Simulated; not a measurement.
# Cr2O6K2, r2SCAN: a self-consistent calculation at fixed positions

Program: an electronic-structure code (development build), plane waves with its own PAW datasets. The cell is a known structure type with other elements put in, at an estimated volume. It was generated, and needn't be a real material.

## Input

Lengths are in Å, energies in eV and positions fractional. Keys for the starting density, mixing and convergence are left out.

```yaml
crystal:
  lattice:
    - [0.0, 3.85204628, 3.85204628]
    - [3.85204628, 0.0, 3.85204628]
    - [3.85204628, 3.85204628, 0.0]
  atoms:
    - { symbol: Cr, position: [0.0, 0.0, 0.0], spin: 1.0 }
    - { symbol: Cr, position: [0.5, 0.5, 0.5], spin: 1.0 }
    - { symbol: O, position: [0.75, 0.25, 0.25] }
    - { symbol: O, position: [0.25, 0.75, 0.75] }
    - { symbol: O, position: [0.25, 0.75, 0.25] }
    - { symbol: O, position: [0.75, 0.25, 0.75] }
    - { symbol: O, position: [0.25, 0.25, 0.75] }
    - { symbol: O, position: [0.75, 0.75, 0.25] }
    - { symbol: K, position: [0.25, 0.25, 0.25] }
    - { symbol: K, position: [0.75, 0.75, 0.75] }
kpoints:
  mp_grid: { grid: [4, 4, 4], shift: [0.0, 0.0, 0.0] }
magnetization:
  spin_polarized: true
scf:
  occupations: { method: fermi_dirac, width: 0.033 }
hamiltonian:
  pseudopotentials: { kind: paw }
  xc: r2scan
basis:
  ecutwfc: 500
```

## Result

- Free energy: -13263.9147 eV per cell, -1326.3915 eV per atom (its zero depends on the PAW datasets)
- Energy extrapolated to zero smearing: -13263.9066 eV per cell
- Valence electrons: 82
- k-points at the start of the run: 8
- Spin: collinear
- Total spin moment of the cell: about 2.0 μB

Electrons near each atom are the smooth valence density's integral over a sphere (radii in Å: Cr 1.40, O 0.95, K 1.40). The spheres may overlap, only waves up to 11 Å⁻¹ are summed, and the values aren't ionic charges. The spin moments are the program's own, from other spheres that don't overlap.

| Atom | Electrons | Spin moment, μB |
|---|---|---|
| Cr 1 | 14.34 | 1.22 |
| Cr 2 | 14.34 | 1.22 |
| O 3 | 5.65 | -0.13 |
| O 4 | 5.65 | -0.13 |
| O 5 | 5.65 | -0.13 |
| O 6 | 5.65 | -0.13 |
| O 7 | 5.65 | -0.13 |
| O 8 | 5.65 | -0.13 |
| K 9 | 7.96 | -0.01 |
| K 10 | 7.96 | -0.01 |

Long-wave Fourier components of the smooth valence density, as its integral over the cell times exp(-iG·r), in electrons:

| h k l | d, Å | Re | Im |
|---|---|---|---|
| 0 1 1 | 3.852 | 18.7 | 0.00 |
| 1 0 1 | 3.852 | 18.7 | 0.00 |
| 1 1 0 | 3.852 | 18.7 | 0.00 |
| 0 1 -1 | 2.724 | 17.8 | 0.00 |
| 1 0 -1 | 2.724 | 17.8 | 0.00 |
| 1 1 2 | 2.724 | 17.8 | 0.00 |
| 1 -1 0 | 2.724 | 17.8 | 0.00 |
| 1 2 1 | 2.724 | 17.8 | 0.00 |
| 2 1 1 | 2.724 | 17.8 | 0.00 |
| 0 0 2 | 2.224 | -13.2 | 0.00 |
| 0 2 0 | 2.224 | -13.2 | 0.00 |
| 2 0 0 | 2.224 | -13.2 | 0.00 |
| 2 2 2 | 2.224 | -13.2 | 0.00 |
| 0 2 2 | 1.926 | 35.0 | 0.00 |

This state isn't known to be the ground state.
